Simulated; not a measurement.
# Li4In6, PBEsol: a self-consistent calculation at fixed positions

Program: an electronic-structure code (development build), plane waves with its own PAW datasets. The cell is a known structure type with other elements put in, at an estimated volume. It was generated, and needn't be a real material.

## Input

Lengths are in Å, energies in eV and positions fractional. Keys for the starting density, mixing and convergence are left out.

```yaml
crystal:
  lattice:
    - [0.0, 5.844164, 0.0]
    - [5.844164, 0.0, 0.0]
    - [2.922082, 2.922082, -6.98255]
  atoms:
    - { symbol: Li, position: [0.25, 0.75, 0.5] }
    - { symbol: In, position: [0.9941, 0.2891, 0.0118] }
    - { symbol: In, position: [0.7109, 0.0059, 0.9882] }
    - { symbol: In, position: [0.9941, 0.6991, 0.0118] }
    - { symbol: In, position: [0.3009, 0.0059, 0.9882] }
    - { symbol: In, position: [0.1398, 0.1398, 0.7204] }
    - { symbol: In, position: [0.8602, 0.8602, 0.2796] }
    - { symbol: Li, position: [0.388, 0.388, 0.224] }
    - { symbol: Li, position: [0.612, 0.612, 0.776] }
    - { symbol: Li, position: [0.75, 0.25, 0.5] }
kpoints:
  mp_grid: { grid: [4, 4, 3], shift: [0.5, 0.5, 0.5] }
magnetization:
  spin_polarized: false
scf:
  occupations: { method: fermi_dirac, width: 0.0296 }
  lower_state_search: "off"
hamiltonian:
  pseudopotentials: { kind: paw }
  xc: pbesol
basis:
  ecutwfc: 420
```

## Result

- Free energy: -33957.8195 eV per cell, -3395.7820 eV per atom (its zero depends on the PAW datasets)
- Energy extrapolated to zero smearing: -33957.8193 eV per cell
- Valence electrons: 90
- k-points at the start of the run: 16
- Spin: not polarised

Electrons near each atom are the smooth valence density's integral over a sphere (radii in Å: Li 1.40, In 1.40). The spheres may overlap, only waves up to 11 Å⁻¹ are summed, and the values aren't ionic charges.

| Atom | Electrons |
|---|---|
| Li 1 | 2.29 |
| In 2 | 12.18 |
| In 3 | 12.18 |
| In 4 | 12.18 |
| In 5 | 12.18 |
| In 6 | 11.82 |
| In 7 | 11.82 |
| Li 8 | 2.29 |
| Li 9 | 2.29 |
| Li 10 | 2.31 |

Long-wave Fourier components of the smooth valence density, as its integral over the cell times exp(-iG·r), in electrons:

| h k l | d, Å | Re | Im |
|---|---|---|---|
| 0 0 1 | 6.983 | 37.4 | 0.00 |
| 0 1 0 | 5.391 | 25.6 | -1.03 |
| 0 1 1 | 5.391 | 25.6 | 1.03 |
| 1 0 0 | 5.391 | 25.6 | 1.03 |
| 1 0 1 | 5.391 | 25.6 | -1.03 |
| 1 1 1 | 4.132 | 8.44 | 0.00 |
| 1 -1 0 | 4.132 | 8.44 | 0.00 |
| 0 1 2 | 3.641 | -0.77 | 2.49 |
| 0 1 -1 | 3.641 | -0.77 | -2.50 |
| 1 0 2 | 3.641 | -0.77 | -2.49 |
| 1 0 -1 | 3.641 | -0.77 | 2.50 |
| 1 1 0 | 3.556 | -8.53 | 0.00 |
| 1 1 2 | 3.556 | -8.52 | 0.00 |
| 1 -1 1 | 3.556 | -8.53 | 0.00 |

This state isn't known to be the ground state.
